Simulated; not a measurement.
# SnAg2Er, PBE: a self-consistent calculation at fixed positions

Program: an electronic-structure code (development build), plane waves with its own PAW datasets. The cell is a known structure type with other elements put in, then strained and with its atoms displaced. It was generated, and needn't be a real material.

## Input

Lengths are in Å, energies in eV and positions fractional. Keys for the starting density, mixing and convergence are left out.

```yaml
crystal:
  lattice:
    - [0.018358, 3.457243, 3.463714]
    - [3.470064, -0.000521, 3.482592]
    - [3.451872, 3.45793, 0.017671]
  atoms:
    - { symbol: Sn, position: [0.008061, 0.007521, 0.945014] }
    - { symbol: Ag, position: [0.184628, 0.241979, 0.222994] }
    - { symbol: Ag, position: [0.770253, 0.761355, 0.671041] }
    - { symbol: Er, position: [0.513332, 0.502551, 0.569577], spin: 3.0 }
kpoints:
  mp_grid: { grid: [5, 5, 5], shift: [0.5, 0.5, 0.0] }
magnetization:
  spin_polarized: true
scf:
  occupations: { method: fermi_dirac, width: 0.0563 }
hamiltonian:
  pseudopotentials: { kind: paw }
  xc: pbe
basis:
  ecutwfc: 420
```

## Result

- Free energy: -33292.5921 eV per cell, -8323.1480 eV per atom (its zero depends on the PAW datasets)
- Energy extrapolated to zero smearing: -33292.5558 eV per cell
- Valence electrons: 74
- k-points at the start of the run: 63
- Spin: collinear
- Total spin moment of the cell: about 2.5 μB

Electrons near each atom are the smooth valence density's integral over a sphere (radii in Å: Sn 1.40, Ag 1.40, Er 1.40). The spheres may overlap, only waves up to 11 Å⁻¹ are summed, and the values aren't ionic charges. The spin moments are the program's own, from other spheres that don't overlap.

| Atom | Electrons | Spin moment, μB |
|---|---|---|
| Sn 1 | 12.33 | -0.01 |
| Ag 2 | 18.22 | 0.00 |
| Ag 3 | 18.22 | 0.00 |
| Er 4 | 20.18 | 2.48 |

Long-wave Fourier components of the smooth valence density, as its integral over the cell times exp(-iG·r), in electrons:

| h k l | d, Å | Re | Im |
|---|---|---|---|
| 0 1 0 | 4.007 | -5.08 | -0.22 |
| 1 1 1 | 4.007 | -9.18 | 8.97 |
| 0 0 1 | 3.979 | -10.4 | 9.01 |
| 1 0 0 | 3.978 | 1.00 | 2.04 |
| 1 1 0 | 3.464 | -1.20 | -5.92 |
| 1 0 1 | 3.458 | -2.08 | -17.9 |
| 0 1 1 | 3.452 | -3.24 | -13.0 |
| 1 2 1 | 2.458 | 35.8 | 3.86 |
| 0 1 -1 | 2.448 | 36.9 | -4.40 |
| 2 1 1 | 2.447 | 32.3 | 5.01 |
| 1 1 2 | 2.443 | 27.2 | 8.52 |
| 1 -1 0 | 2.443 | 39.4 | 2.28 |
| 1 0 -1 | 2.432 | 36.4 | -1.88 |
| 1 2 0 | 2.094 | -11.9 | -0.37 |

This state isn't known to be the ground state. An open f shell has many self-consistent states, and a run often ends in a higher one.
